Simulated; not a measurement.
# Si2Fe4V2, r2SCAN: a self-consistent calculation at fixed positions

Program: an electronic-structure code (development build), plane waves with its own PAW datasets. The cell is strained, with displaced atoms. It was generated, and needn't be a real material.

## Input

Lengths are in Å, energies in eV and positions fractional. Keys for the starting density, mixing and convergence are left out.

```yaml
crystal:
  lattice:
    - [-2.762682, -0.025703, 2.803823]
    - [2.689416, 0.142394, 2.730557]
    - [0.168098, 5.796336, 0.116691]
  atoms:
    - { symbol: Si, position: [0.98059, 0.981402, 0.488138] }
    - { symbol: Si, position: [0.494007, 0.514693, 0.984807] }
    - { symbol: Fe, position: [0.967964, 0.505585, 0.239937] }
    - { symbol: Fe, position: [0.467454, 0.919644, 0.762094] }
    - { symbol: Fe, position: [0.038212, 0.502241, 0.743612] }
    - { symbol: Fe, position: [0.5117, 0.0264, 0.234543] }
    - { symbol: V, position: [0.007861, 0.976572, 0.990941] }
    - { symbol: V, position: [0.509825, 0.488021, 0.50279] }
kpoints:
  mp_grid: { grid: [5, 5, 3], shift: [0.0, 0.0, 0.5] }
magnetization:
  spin_polarized: false
scf:
  occupations: { method: fermi_dirac, width: 0.0604 }
  lower_state_search: "off"
hamiltonian:
  pseudopotentials: { kind: paw }
  xc: r2scan
basis:
  ecutwfc: 500
```

## Result

- Free energy: -25056.0646 eV per cell, -3132.0081 eV per atom (its zero depends on the PAW datasets)
- Energy extrapolated to zero smearing: -25056.0235 eV per cell
- Valence electrons: 98
- k-points at the start of the run: 38
- Spin: not polarised

Electrons near each atom are the smooth valence density's integral over a sphere (radii in Å: Si 1.40, Fe 1.40, V 1.40). The spheres may overlap, only waves up to 11 Å⁻¹ are summed, and the values aren't ionic charges.

| Atom | Electrons |
|---|---|
| Si 1 | 4.01 |
| Si 2 | 4.63 |
| Fe 3 | 16.50 |
| Fe 4 | 16.82 |
| Fe 5 | 16.63 |
| Fe 6 | 16.46 |
| V 7 | 12.94 |
| V 8 | 12.77 |

Long-wave Fourier components of the smooth valence density, as the integral over the cell of the density times exp(-iG·r), in electrons:

| h k l | d, Å | Re | Im |
|---|---|---|---|
| 0 0 1 | 5.785 | 2.85 | 0.96 |
| 1 0 0 | 3.936 | -0.39 | -1.92 |
| 0 1 0 | 3.825 | -1.89 | 5.93 |
| 0 1 1 | 3.302 | 8.88 | 0.99 |
| 1 0 -1 | 3.275 | 4.42 | -1.26 |
| 1 0 1 | 3.233 | 21.8 | -0.84 |
| 0 1 -1 | 3.090 | 23.7 | 3.35 |
| 0 0 2 | 2.892 | -26.5 | -1.78 |
| 1 1 0 | 2.765 | -23.0 | -2.59 |
| 1 -1 0 | 2.722 | -25.5 | -0.33 |
| 1 1 1 | 2.537 | 3.04 | 2.87 |
| 1 -1 -1 | 2.522 | 6.63 | -1.34 |
| 1 1 -1 | 2.454 | -6.54 | -2.91 |
| 1 -1 1 | 2.407 | -10.3 | 0.41 |

This state isn't known to be the ground state. Spin polarisation was switched off, and a magnetic state may lie much lower.
